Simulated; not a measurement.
# LiHg, a composed functional: a self-consistent calculation at fixed positions

Program: an electronic-structure code (development build), plane waves with its own PAW datasets. The cell is a known structure type with other elements put in, at an estimated volume. It was generated, and needn't be a real material.

## Input

Lengths are in Å, energies in eV and positions fractional. Keys for the starting density, mixing and convergence are left out.

```yaml
crystal:
  lattice:
    - [3.276591, 0.0, 0.0]
    - [0.0, 3.276591, 0.0]
    - [0.0, 0.0, 3.276591]
  atoms:
    - { symbol: Li, position: [0.5, 0.5, 0.5] }
    - { symbol: Hg, position: [0.0, 0.0, 0.0] }
kpoints:
  mp_grid: { grid: [4, 4, 4], shift: [0, 0, 0] }
magnetization:
  spin_polarized: false
scf:
  occupations: { method: fermi_dirac }
hamiltonian:
  pseudopotentials: { kind: paw }
  xc:
    exchange: pbe
    correlation: pbe
    exx: { coeff: 0.413, omega: 0.155 }
basis:
  ecutwfc: 420
```

## Result

The hybrid ran on the mesh above. Its free energy and density were then corrected to a 6×6×6 mesh, by adding the change that a PBE run showed between the two meshes.

- Free energy: -14024.4888 eV per cell, -7012.2444 eV per atom (its zero depends on the PAW datasets)
- Valence electrons: 23
- k-points at the start of the run: 10
- Spin: not polarised

Electrons near each atom are the smooth valence density's integral over a sphere (radii in Å: Li 1.40, Hg 1.40). The spheres may overlap, only waves up to 11 Å⁻¹ are summed, and the values aren't ionic charges.

| Atom | Electrons |
|---|---|
| Li 1 | 2.78 |
| Hg 2 | 18.61 |

Long-wave Fourier components of the smooth valence density, as its integral over the cell times exp(-iG·r), in electrons:

| h k l | d, Å | Re | Im |
|---|---|---|---|
| 0 0 1 | 3.277 | 11.5 | 0.00 |
| 0 1 0 | 3.277 | 11.5 | 0.00 |
| 1 0 0 | 3.277 | 11.5 | 0.00 |
| 0 1 1 | 2.317 | 11.1 | 0.00 |
| 0 1 -1 | 2.317 | 11.1 | 0.00 |
| 1 0 1 | 2.317 | 11.1 | 0.00 |
| 1 0 -1 | 2.317 | 11.1 | 0.00 |
| 1 1 0 | 2.317 | 11.1 | 0.00 |
| 1 -1 0 | 2.317 | 11.1 | 0.00 |
| 1 1 1 | 1.892 | 5.63 | 0.00 |
| 1 1 -1 | 1.892 | 5.63 | 0.00 |
| 1 -1 1 | 1.892 | 5.63 | 0.00 |
| 1 -1 -1 | 1.892 | 5.63 | 0.00 |
| 0 0 2 | 1.638 | 6.67 | 0.00 |

This state isn't known to be the ground state.
